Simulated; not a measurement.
# Lu6MoBr2, r2SCAN: a self-consistent calculation at fixed positions

Program: an electronic-structure code (development build), plane waves with its own PAW datasets. The cell is a known structure type with other elements put in, at an estimated volume. It was generated, and needn't be a real material.

## Input

Lengths are in Å, energies in eV and positions fractional. Keys for the starting density, mixing and convergence are left out.

```yaml
crystal:
  lattice:
    - [4.00503631, 6.93692521, 0.0]
    - [-4.00503631, 6.93692521, 0.0]
    - [0.0, 0.0, 4.30333213]
  atoms:
    - { symbol: Lu, position: [0.2407, 0.7593, 0.0] }
    - { symbol: Lu, position: [0.7593, 0.0, 0.0] }
    - { symbol: Lu, position: [0.0, 0.2407, 0.0] }
    - { symbol: Mo, position: [0.0, 0.0, 0.5] }
    - { symbol: Lu, position: [0.6041, 0.3959, 0.5] }
    - { symbol: Lu, position: [0.3959, 0.0, 0.5] }
    - { symbol: Lu, position: [0.0, 0.6041, 0.5] }
    - { symbol: Br, position: [0.3333, 0.3334, 0.0] }
    - { symbol: Br, position: [0.6667, 0.6666, 0.0] }
kpoints:
  mp_grid: { grid: [3, 3, 4], shift: [0.0, 0.0, 0.5] }
magnetization:
  spin_polarized: false
scf:
  occupations: { method: fermi_dirac, width: 0.1148 }
  lower_state_search: "off"
hamiltonian:
  pseudopotentials: { kind: paw }
  xc: r2scan
basis:
  ecutwfc: 500
```

## Result

- Free energy: -99017.8758 eV per cell, -11001.9862 eV per atom (its zero depends on the PAW datasets)
- Energy extrapolated to zero smearing: -99017.6969 eV per cell
- Valence electrons: 178
- k-points at the start of the run: 8
- Spin: not polarised

Electrons near each atom are the smooth valence density's integral over a sphere (radii in Å: Lu 1.40, Mo 1.40, Br 1.40). The spheres may overlap, only waves up to 11 Å⁻¹ are summed, and the values aren't ionic charges.

| Atom | Electrons |
|---|---|
| Lu 1 | 22.92 |
| Lu 2 | 22.93 |
| Lu 3 | 22.92 |
| Mo 4 | 12.66 |
| Lu 5 | 22.75 |
| Lu 6 | 22.75 |
| Lu 7 | 22.75 |
| Br 8 | 6.15 |
| Br 9 | 6.15 |

Long-wave Fourier components of the smooth valence density, as its integral over the cell times exp(-iG·r), in electrons:

| h k l | d, Å | Re | Im |
|---|---|---|---|
| 0 1 0 | 6.937 | 19.0 | 0.00 |
| 1 0 0 | 6.937 | 19.0 | 0.00 |
| 1 1 0 | 6.937 | 19.0 | 0.00 |
| 0 0 1 | 4.303 | -1.42 | 0.00 |
| 1 2 0 | 4.005 | -25.4 | -5.90 |
| 1 -1 0 | 4.005 | -25.4 | -5.90 |
| 2 1 0 | 4.005 | -25.4 | 5.90 |
| 0 1 1 | 3.657 | 19.3 | 0.00 |
| 0 1 -1 | 3.657 | 19.3 | 0.00 |
| 1 0 1 | 3.657 | 19.3 | 0.00 |
| 1 0 -1 | 3.657 | 19.3 | 0.00 |
| 1 1 1 | 3.657 | 19.3 | 0.00 |
| 1 1 -1 | 3.657 | 19.3 | 0.00 |
| 0 2 0 | 3.469 | 15.0 | 0.00 |

This state isn't known to be the ground state.
